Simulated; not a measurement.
# Pd2Br2S4, PBE: a self-consistent calculation at fixed positions

Program: an electronic-structure code (development build), plane waves with its own PAW datasets. The cell is a known structure type with other elements put in, then strained and with its atoms displaced. It was generated, and needn't be a real material.

## Input

Lengths are in Å, energies in eV and positions fractional. Keys for the starting density, mixing and convergence are left out.

```yaml
crystal:
  lattice:
    - [-0.032872, 6.087288, 0.05804]
    - [5.940952, -0.032872, -0.022332]
    - [2.975319, 2.971904, -5.633638]
  atoms:
    - { symbol: Pd, position: [0.542656, 0.45999, 0.999074] }
    - { symbol: Pd, position: [0.266612, 0.742383, 0.520422] }
    - { symbol: Br, position: [0.984578, 0.003297, 0.00571] }
    - { symbol: Br, position: [0.743804, 0.185556, 0.534292] }
    - { symbol: S, position: [0.363019, 0.360191, 0.712059] }
    - { symbol: S, position: [0.627716, 0.190643, 0.197727] }
    - { symbol: S, position: [0.887025, 0.891544, 0.767773] }
    - { symbol: S, position: [0.120444, 0.626984, 0.21623] }
kpoints:
  mp_grid: { grid: [4, 4, 3], shift: [0.0, 0.5, 0.5] }
magnetization:
  spin_polarized: false
scf:
  occupations: { method: fermi_dirac }
  lower_state_search: "off"
hamiltonian:
  pseudopotentials: { kind: paw }
  xc: pbe
basis:
  ecutwfc: 420
```

## Result

- Free energy: -23113.4595 eV per cell, -2889.1824 eV per atom (its zero depends on the PAW datasets)
- Energy extrapolated to zero smearing: -23113.3462 eV per cell
- Valence electrons: 74
- k-points at the start of the run: 24
- Spin: not polarised

Electrons near each atom are the smooth valence density's integral over a sphere (radii in Å: Pd 1.40, Br 1.40, S 1.32). The spheres may overlap, only waves up to 11 Å⁻¹ are summed, and the values aren't ionic charges.

| Atom | Electrons |
|---|---|
| Pd 1 | 17.57 |
| Pd 2 | 17.01 |
| Br 3 | 6.08 |
| Br 4 | 6.03 |
| S 5 | 5.18 |
| S 6 | 5.97 |
| S 7 | 5.25 |
| S 8 | 5.03 |

Long-wave Fourier components of the smooth valence density, as its integral over the cell times exp(-iG·r), in electrons:

| h k l | d, Å | Re | Im |
|---|---|---|---|
| 0 0 1 | 5.651 | 2.08 | 3.15 |
| 1 0 0 | 5.402 | -11.0 | -6.09 |
| 1 0 1 | 5.316 | -5.92 | 16.1 |
| 0 1 1 | 5.274 | -11.3 | -11.8 |
| 0 1 0 | 5.242 | -9.56 | 5.15 |
| 1 -1 0 | 4.274 | -1.40 | -4.50 |
| 1 1 1 | 4.228 | 0.65 | 1.70 |
| 1 -1 -1 | 3.440 | 29.8 | -19.0 |
| 1 1 0 | 3.399 | 32.8 | 12.8 |
| 1 -1 1 | 3.378 | 25.9 | -0.18 |
| 1 1 2 | 3.372 | 33.8 | -14.9 |
| 1 0 -1 | 3.231 | -8.13 | 13.8 |
| 0 1 2 | 3.192 | -7.98 | 7.35 |
| 1 0 2 | 3.176 | -13.6 | -3.33 |

This state isn't known to be the ground state.
